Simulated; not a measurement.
# Ta2S4Sn2, PBE: a self-consistent calculation at fixed positions

Program: an electronic-structure code (development build), plane waves with its own PAW datasets. The cell matches entry 1524322 of the Crystallography Open Database, at 0.997 times its volume per atom.

## Input

Lengths are in Å, energies in eV and positions fractional. Keys for the starting density, mixing and convergence are left out.

```yaml
crystal:
  lattice:
    - [1.6473, 2.853206, 0.0]
    - [-1.6473, 2.853206, 0.0]
    - [0.0, 0.0, 17.382063]
  atoms:
    - { symbol: Ta, position: [0.3333, 0.3334, 0.25] }
    - { symbol: Ta, position: [0.6666, 0.6667, 0.75] }
    - { symbol: S, position: [0.0, 0.0, 0.16] }
    - { symbol: S, position: [0.0, 0.0, 0.66] }
    - { symbol: S, position: [0.0, 0.0, 0.34] }
    - { symbol: S, position: [0.0, 0.0, 0.84] }
    - { symbol: Sn, position: [0.0, 0.0, 0.0] }
    - { symbol: Sn, position: [0.0, 0.0, 0.5] }
kpoints:
  mp_grid: { grid: [6, 6, 1], shift: [0.0, 0.0, 0.0] }
magnetization:
  spin_polarized: false
scf:
  occupations: { method: fermi_dirac, width: 0.0105 }
  lower_state_search: "off"
hamiltonian:
  pseudopotentials: { kind: paw }
  xc: pbe
basis:
  ecutwfc: 420
```

## Result

- Free energy: -35528.0788 eV per cell, -4441.0098 eV per atom (its zero depends on the PAW datasets)
- Energy extrapolated to zero smearing: -35528.0771 eV per cell
- Valence electrons: 78
- k-points at the start of the run: 13
- Spin: not polarised

Electrons near each atom are the smooth valence density's integral over a sphere (radii in Å: Ta 1.40, S 1.32, Sn 1.40). The spheres may overlap, only waves up to 11 Å⁻¹ are summed, and the values aren't ionic charges.

| Atom | Electrons |
|---|---|
| Ta 1 | 11.42 |
| Ta 2 | 11.42 |
| S 3 | 5.56 |
| S 4 | 5.56 |
| S 5 | 5.56 |
| S 6 | 5.56 |
| Sn 7 | 12.11 |
| Sn 8 | 12.11 |

Long-wave Fourier components of the smooth valence density, as its integral over the cell times exp(-iG·r), in electrons:

| h k l | d, Å | Re | Im |
|---|---|---|---|
| 0 0 2 | 8.691 | -7.15 | 0.00 |
| 0 0 4 | 4.346 | 28.7 | 0.00 |
| 0 0 6 | 2.897 | 13.1 | 0.00 |
| 0 1 0 | 2.853 | 18.9 | 0.00 |
| 1 0 0 | 2.853 | 18.9 | 0.00 |
| 1 1 0 | 2.853 | 18.9 | 0.00 |
| 0 1 1 | 2.816 | -10.5 | 0.00 |
| 0 1 -1 | 2.816 | 10.5 | 0.00 |
| 1 0 1 | 2.816 | -10.5 | 0.00 |
| 1 0 -1 | 2.816 | 10.5 | 0.00 |
| 1 1 1 | 2.816 | 10.5 | 0.00 |
| 1 1 -1 | 2.816 | -10.5 | 0.00 |
| 0 1 2 | 2.711 | 16.8 | 0.00 |
| 0 1 -2 | 2.711 | 16.8 | 0.00 |

This state isn't known to be the ground state.
